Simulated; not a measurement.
# Tl4O6, HSE06: a self-consistent calculation at fixed positions

Program: an electronic-structure code (development build), plane waves with its own PAW datasets. The cell is a known structure type with other elements put in, then strained and with its atoms displaced. It was generated, and needn't be a real material.

## Input

Lengths are in Å, energies in eV and positions fractional. Keys for the starting density, mixing and convergence are left out.

```yaml
crystal:
  lattice:
    - [5.397017, 0.003176, 0.013788]
    - [0.003176, 5.217768, -0.197723]
    - [0.013788, -0.197723, 5.093254]
  atoms:
    - { symbol: Tl, position: [0.474934, 0.498054, 0.491533] }
    - { symbol: Tl, position: [0.498762, 0.999276, 0.011044] }
    - { symbol: Tl, position: [0.980587, 0.999984, 0.51686] }
    - { symbol: Tl, position: [0.013576, 0.515925, 0.004429] }
    - { symbol: O, position: [0.259963, 0.757462, 0.754019] }
    - { symbol: O, position: [0.223536, 0.750007, 0.241563] }
    - { symbol: O, position: [0.75413, 0.251995, 0.758299] }
    - { symbol: O, position: [0.245423, 0.260141, 0.724431] }
    - { symbol: O, position: [0.747044, 0.246055, 0.240869] }
    - { symbol: O, position: [0.748163, 0.737798, 0.261828] }
kpoints:
  mp_grid: { grid: [2, 2, 2], shift: [0, 0, 0] }
magnetization:
  spin_polarized: false
scf:
  occupations: { method: gaussian, width: 0.0617 }
hamiltonian:
  pseudopotentials: { kind: paw }
  xc: hse06
basis:
  ecutwfc: 420
```

## Result

The hybrid ran on the mesh above. Its free energy and density were then corrected to a 4×4×4 mesh, by adding the change that a PBE run showed between the two meshes.

- Free energy: -49180.3793 eV per cell, -4918.0379 eV per atom (its zero depends on the PAW datasets)
- Valence electrons: 88
- k-points at the start of the run: 8
- Spin: not polarised

Electrons near each atom are the smooth valence density's integral over a sphere (radii in Å: Tl 1.40, O 0.95). The spheres may overlap, only waves up to 11 Å⁻¹ are summed, and the values aren't ionic charges.

| Atom | Electrons |
|---|---|
| Tl 1 | 11.28 |
| Tl 2 | 11.25 |
| Tl 3 | 11.36 |
| Tl 4 | 11.43 |
| O 5 | 5.66 |
| O 6 | 5.70 |
| O 7 | 5.62 |
| O 8 | 5.65 |
| O 9 | 5.61 |
| O 10 | 5.64 |

Long-wave Fourier components of the smooth valence density, as its integral over the cell times exp(-iG·r), in electrons:

| h k l | d, Å | Re | Im |
|---|---|---|---|
| 1 0 0 | 5.397 | 0.70 | -1.20 |
| 0 1 0 | 5.206 | -0.40 | 0.90 |
| 0 0 1 | 5.082 | -0.26 | -0.49 |
| 0 1 -1 | 3.784 | -10.2 | 0.14 |
| 1 1 0 | 3.750 | 10.2 | 3.90 |
| 1 -1 0 | 3.744 | -10.4 | 1.54 |
| 1 0 1 | 3.710 | 10.1 | 1.06 |
| 1 0 -1 | 3.690 | -10.1 | -0.82 |
| 0 1 1 | 3.505 | 10.1 | 2.23 |
| 1 -1 1 | 3.103 | -31.9 | -1.16 |
| 1 1 -1 | 3.094 | -27.2 | -1.95 |
| 1 1 1 | 2.946 | -23.8 | 0.27 |
| 1 -1 -1 | 2.933 | -27.1 | -2.83 |
| 2 0 0 | 2.699 | -0.79 | 1.33 |

This state isn't known to be the ground state.
